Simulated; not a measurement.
# Pd3Mn4, a composed functional: a self-consistent calculation at fixed positions

Program: an electronic-structure code (development build), plane waves with its own PAW datasets. The cell is a crystal's, with a point defect. It was generated, and needn't be a real material.

## Input

Lengths are in Å, energies in eV and positions fractional. Keys for the starting density, mixing and convergence are left out.

```yaml
crystal:
  lattice:
    - [3.155915, 3.147212, -3.168088]
    - [-3.136042, 3.145532, 3.186281]
    - [3.142563, 0.019033, 3.173769]
  atoms:
    - { symbol: Pd, position: [0.260807, 0.272064, 0.478574] }
    - { symbol: Pd, position: [0.471806, 0.976071, 0.022558] }
    - { symbol: Pd, position: [0.010651, 0.492982, 0.99137] }
    - { symbol: Mn, position: [0.981052, 0.975884, 0.996327] }
    - { symbol: Mn, position: [0.492713, 0.512863, 0.982685] }
    - { symbol: Mn, position: [0.758799, 0.236832, 0.47015] }
    - { symbol: Mn, position: [0.26622, 0.722176, 0.529347] }
kpoints:
  mp_grid: { grid: [4, 4, 4], shift: [0.5, 0.0, 0.5] }
magnetization:
  spin_polarized: false
scf:
  occupations: { method: fermi_dirac }
  lower_state_search: "off"
hamiltonian:
  pseudopotentials: { kind: paw }
  xc: { exchange: r2scan, correlation: pbe }
basis:
  ecutwfc: 500
```

## Result

- Free energy: -36557.8045 eV per cell, -5222.5435 eV per atom (its zero depends on the PAW datasets)
- Energy extrapolated to zero smearing: -36557.5024 eV per cell
- Valence electrons: 114
- k-points at the start of the run: 32
- Spin: not polarised

Electrons near each atom are the smooth valence density's integral over a sphere (radii in Å: Pd 1.40, Mn 1.40). The spheres may overlap, only waves up to 11 Å⁻¹ are summed, and the values aren't ionic charges.

| Atom | Electrons |
|---|---|
| Pd 1 | 17.29 |
| Pd 2 | 17.29 |
| Pd 3 | 17.31 |
| Mn 4 | 14.02 |
| Mn 5 | 14.16 |
| Mn 6 | 14.04 |
| Mn 7 | 14.22 |

Long-wave Fourier components of the smooth valence density, as its integral over the cell times exp(-iG·r), in electrons:

| h k l | d, Å | Re | Im |
|---|---|---|---|
| 1 0 0 | 5.147 | -1.53 | -18.1 |
| 0 1 0 | 5.145 | -3.60 | -10.7 |
| 1 -1 0 | 4.471 | -14.1 | 8.61 |
| 0 0 1 | 4.466 | 15.0 | -1.61 |
| 0 1 1 | 3.394 | -3.13 | 12.8 |
| 1 0 1 | 3.375 | 3.79 | 11.5 |
| 1 0 -1 | 3.371 | -0.54 | 8.91 |
| 0 1 -1 | 3.352 | 8.07 | 20.0 |
| 1 -1 -1 | 3.175 | 5.97 | -4.07 |
| 1 1 0 | 3.146 | 6.77 | 2.41 |
| 1 -1 1 | 3.144 | 5.20 | -2.21 |
| 2 -1 0 | 2.694 | 1.82 | -7.88 |
| 1 -2 0 | 2.693 | -0.11 | 5.51 |
| 1 1 1 | 2.583 | -10.1 | -0.51 |

This state isn't known to be the ground state.
